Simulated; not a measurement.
# S2O8Cd2, r2SCAN: a self-consistent calculation at fixed positions

Program: an electronic-structure code (development build), plane waves with its own PAW datasets. The cell is a known structure type with other elements put in, at an estimated volume, with no exact symmetry. It was generated, and needn't be a real material.

## Input

Lengths are in Å, energies in eV and positions fractional. Keys for the starting density, mixing and convergence are left out.

```yaml
crystal:
  lattice:
    - [2.85062657, 4.32155473, -0.01770191]
    - [2.80260699, -4.29012, 0.02115675]
    - [-0.00449139, 0.03307309, -7.35253751]
  atoms:
    - { symbol: S, position: [0.374629, 0.660645, 0.746787] }
    - { symbol: S, position: [0.671353, 0.341893, 0.250838] }
    - { symbol: O, position: [0.274284, 0.757828, 0.942681] }
    - { symbol: O, position: [0.740581, 0.235209, 0.446926] }
    - { symbol: O, position: [0.73673, 0.233801, 0.05812] }
    - { symbol: O, position: [0.265022, 0.756394, 0.547253] }
    - { symbol: Cd, position: [0.005422, 0.999035, 0.000349] }
    - { symbol: Cd, position: [0.001043, 0.984643, 0.494738] }
    - { symbol: O, position: [0.720816, 0.777312, 0.746199] }
    - { symbol: O, position: [0.288209, 0.208715, 0.254032] }
    - { symbol: O, position: [0.787651, 0.739184, 0.251974] }
    - { symbol: O, position: [0.218165, 0.296867, 0.755906] }
kpoints:
  mp_grid: { grid: [4, 4, 3], shift: [0.0, 0.0, 0.0] }
magnetization:
  spin_polarized: false
scf:
  occupations: { method: gaussian, width: 0.0245 }
  lower_state_search: "off"
hamiltonian:
  pseudopotentials: { kind: paw }
  xc: r2scan
basis:
  ecutwfc: 500
```

## Result

- Free energy: -22887.1744 eV per cell, -1907.2645 eV per atom (its zero depends on the PAW datasets)
- Energy extrapolated to zero smearing: -22887.1744 eV per cell
- Valence electrons: 100
- k-points at the start of the run: 26
- Spin: not polarised

Electrons near each atom are the smooth valence density's integral over a sphere (radii in Å: S 1.32, O 0.95, Cd 1.40). The spheres may overlap, only waves up to 11 Å⁻¹ are summed, and the values aren't ionic charges.

| Atom | Electrons |
|---|---|
| S 1 | 6.88 |
| S 2 | 6.63 |
| O 3 | 5.66 |
| O 4 | 5.67 |
| O 5 | 5.71 |
| O 6 | 5.62 |
| Cd 7 | 18.58 |
| Cd 8 | 18.65 |
| O 9 | 5.71 |
| O 10 | 5.58 |
| O 11 | 5.55 |
| O 12 | 5.65 |

Long-wave Fourier components of the smooth valence density, as the integral over the cell of the density times exp(-iG·r), in electrons:

| h k l | d, Å | Re | Im |
|---|---|---|---|
| 0 0 1 | 7.352 | -0.46 | -0.90 |
| 1 0 0 | 4.750 | 26.5 | -0.10 |
| 0 1 0 | 4.702 | 30.7 | 2.11 |
| 1 -1 0 | 4.306 | 27.6 | -0.64 |
| 1 0 1 | 3.997 | 11.6 | -1.88 |
| 1 0 -1 | 3.983 | -12.1 | 0.74 |
| 0 1 -1 | 3.972 | 12.1 | 0.56 |
| 0 1 1 | 3.950 | -11.9 | -4.00 |
| 1 -1 1 | 3.730 | -13.5 | 1.49 |
| 1 -1 -1 | 3.701 | 13.7 | 0.87 |
| 0 0 2 | 3.676 | 19.7 | 1.61 |
| 1 0 2 | 2.913 | 28.7 | -0.31 |
| 0 1 -2 | 2.905 | 29.1 | 0.59 |
| 1 0 -2 | 2.902 | 26.2 | -1.89 |

This state isn't known to be the ground state.
